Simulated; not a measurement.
# Np2O4, LDA +U: a self-consistent calculation at fixed positions

Program: an electronic-structure code (development build), plane waves with its own PAW datasets. The cell is a known structure type with other elements put in, at an estimated volume. It was generated, and needn't be a real material.

## Input

Lengths are in Å, energies in eV and positions fractional. Keys for the starting density, mixing and convergence are left out.

```yaml
crystal:
  lattice:
    - [2.74248735, 2.74248735, 0.0]
    - [-2.74248735, 2.74248735, 0.0]
    - [0.0, 0.0, 5.48497469]
  symmetry: { detect: false, time_reversal: true }
  atoms:
    - { symbol: Np, position: [0.0, 0.0, 0.0], spin: 3.0 }
    - { symbol: Np, position: [0.5, 0.5, 0.5], spin: 3.0 }
    - { symbol: O, position: [0.5, 0.0, 0.25] }
    - { symbol: O, position: [0.0, 0.5, 0.75] }
    - { symbol: O, position: [0.5, 0.0, 0.75] }
    - { symbol: O, position: [0.0, 0.5, 0.25] }
kpoints:
  mp_grid: { grid: [5, 5, 4], shift: [0.5, 0.5, 0.0] }
magnetization:
  spin_polarized: true
scf:
  occupations: { method: fermi_dirac }
hamiltonian:
  pseudopotentials: { kind: paw }
  xc: lda
  hubbard:
    projectors: all-electron-ortho-atomic
    sites: [{ species: Np, l: f, u_eff: 7.4 }]
basis:
  ecutwfc: 420
```

## Result

- Free energy: -30582.5493 eV per cell, -5097.0915 eV per atom (its zero depends on the PAW datasets)
- Energy extrapolated to zero smearing: -30582.5493 eV per cell
- Valence electrons: 54
- k-points at the start of the run: 51
- Spin: collinear
- Total spin moment of the cell: about 6.0 μB

Electrons near each atom are the smooth valence density's integral over a sphere (radii in Å: Np 1.40, O 0.95). The spheres may overlap, only waves up to 11 Å⁻¹ are summed, and the values aren't ionic charges. The spin moments are the program's own, from other spheres that don't overlap.

| Atom | Electrons | Spin moment, μB |
|---|---|---|
| Np 1 | 11.93 | 2.71 |
| Np 2 | 11.93 | 2.71 |
| O 3 | 5.72 | -0.02 |
| O 4 | 5.72 | -0.02 |
| O 5 | 5.72 | -0.02 |
| O 6 | 5.72 | -0.02 |

Long-wave Fourier components of the smooth valence density, as the integral over the cell of the density times exp(-iG·r), in electrons:

| h k l | d, Å | Re | Im |
|---|---|---|---|
| 0 1 1 | 3.167 | 13.9 | 0.00 |
| 0 1 -1 | 3.167 | 13.9 | 0.00 |
| 1 0 1 | 3.167 | 13.9 | 0.00 |
| 1 0 -1 | 3.167 | 13.9 | 0.00 |
| 1 1 0 | 2.743 | -5.91 | 0.00 |
| 1 -1 0 | 2.743 | -5.91 | 0.00 |
| 0 0 2 | 2.743 | -5.91 | 0.00 |
| 0 2 0 | 1.939 | 16.7 | 0.00 |
| 2 0 0 | 1.939 | 16.7 | 0.00 |
| 1 1 2 | 1.939 | 16.7 | 0.00 |
| 1 1 -2 | 1.939 | 16.7 | 0.00 |
| 1 -1 2 | 1.939 | 16.7 | 0.00 |
| 1 -1 -2 | 1.939 | 16.7 | 0.00 |
| 1 2 1 | 1.654 | 2.81 | 0.00 |

This state isn't known to be the ground state. An open f shell has many self-consistent states, and a run often ends in a higher one.
